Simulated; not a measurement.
# S2Cu2Co2O2, LDA +U: a self-consistent calculation at fixed positions

Program: an electronic-structure code (development build), plane waves with its own PAW datasets. The cell is a known structure type with other elements put in, then strained and with its atoms displaced. It was generated, and needn't be a real material.

## Input

Lengths are in Å, energies in eV and positions fractional. Keys for the starting density, mixing and convergence are left out.

```yaml
crystal:
  lattice:
    - [3.480813, 0.010316, -0.039995]
    - [0.010316, 3.530823, 0.013378]
    - [-0.085107, 0.028468, 7.34421]
  atoms:
    - { symbol: S, position: [0.247867, 0.232634, 0.672787] }
    - { symbol: S, position: [0.750161, 0.751973, 0.325168] }
    - { symbol: Cu, position: [0.253559, 0.750141, 0.496183], spin: 1, spin_axis: [0.4409, 0.00484, 0.89754] }
    - { symbol: Cu, position: [0.751442, 0.252099, 0.50042], spin: 1, spin_axis: [0.45338, -0.00213, -0.89131] }
    - { symbol: Co, position: [0.261581, 0.250271, 0.14817], spin: 3, spin_axis: [0.4409, 0.00484, 0.89754] }
    - { symbol: Co, position: [0.757954, 0.759195, 0.852918], spin: 3, spin_axis: [0.45338, -0.00213, -0.89131] }
    - { symbol: O, position: [0.26008, 0.748056, 0.99491] }
    - { symbol: O, position: [0.747326, 0.247568, 0.000432] }
kpoints:
  mp_grid: { grid: [5, 5, 3], shift: [0.5, 0.5, 0.5] }
magnetization:
  noncollinear: true
  spin_orbit: false
scf:
  occupations: { method: fermi_dirac }
hamiltonian:
  pseudopotentials: { kind: paw }
  xc: lda
  hubbard:
    projectors: all-electron-ortho-atomic
    sites:
      - { species: Co, l: d, u_eff: 4.35 }
      - { species: Cu, l: d, u_eff: 3.58 }
basis:
  ecutwfc: 420
```

## Result

- Free energy: -26077.0092 eV per cell, -3259.6262 eV per atom (its zero depends on the PAW datasets)
- Energy extrapolated to zero smearing: -26076.9347 eV per cell
- Valence electrons: 96
- k-points at the start of the run: 75
- Spin: spinor wavefunctions
- Total spin moment of the cell: about (0.0, 0.0, 0.1) μB

Electrons near each atom are the smooth valence density's integral over a sphere (radii in Å: S 1.32, Cu 1.40, Co 1.39, O 0.95). The spheres may overlap, only waves up to 11 Å⁻¹ are summed, and the values aren't ionic charges. The spin moments are the program's own, under a smooth weight round each atom that overlaps its neighbours', so an atom can show some of a neighbour's spin and they needn't add up to the total.

| Atom | Electrons | Spin moment (x, y, z), μB |
|---|---|---|
| S 1 | 5.74 | 0.00, 0.00, -0.02 |
| S 2 | 5.75 | 0.00, 0.00, 0.03 |
| Cu 3 | 19.68 | 0.00, 0.00, 0.00 |
| Cu 4 | 19.68 | 0.00, 0.00, 0.01 |
| Co 5 | 16.43 | 0.00, 0.01, 2.36 |
| Co 6 | 16.50 | 0.01, -0.01, -2.34 |
| O 7 | 5.58 | 0.00, 0.00, -0.03 |
| O 8 | 5.58 | 0.00, 0.00, 0.04 |

Eigenvalues of the Hubbard occupation matrices (spin and orbital together):

- Cu 3 3d: 0.96 0.96 0.96 0.96 0.97 0.97 0.99 0.99 0.99 0.99
- Cu 4 3d: 0.96 0.96 0.96 0.96 0.97 0.97 0.99 0.99 0.99 0.99
- Co 5 3d: 0.13 0.14 0.21 0.96 0.97 0.98 0.98 0.98 0.99 0.99
- Co 6 3d: 0.13 0.14 0.22 0.95 0.97 0.98 0.98 0.98 0.99 0.99

Long-wave Fourier components of the smooth valence density, as its integral over the cell times exp(-iG·r), in electrons:

| h k l | d, Å | Re | Im |
|---|---|---|---|
| 0 0 1 | 7.343 | -10.2 | -0.31 |
| 0 0 2 | 3.671 | 29.9 | 0.96 |
| 0 1 0 | 3.531 | 0.98 | 0.00 |
| 1 0 0 | 3.480 | -0.85 | 0.03 |
| 0 1 1 | 3.192 | -14.7 | 0.93 |
| 1 0 -1 | 3.173 | 15.2 | -1.17 |
| 0 1 -1 | 3.172 | 15.6 | -0.77 |
| 1 0 1 | 3.117 | -15.9 | 1.39 |
| 1 0 -2 | 2.555 | 23.5 | -1.15 |
| 0 1 2 | 2.555 | -26.4 | 0.58 |
| 0 1 -2 | 2.535 | 25.3 | -0.41 |
| 1 0 2 | 2.497 | -23.9 | 1.41 |
| 1 1 0 | 2.486 | 8.22 | 1.18 |
| 1 -1 0 | 2.471 | -8.16 | -0.35 |

This state isn't known to be the ground state.
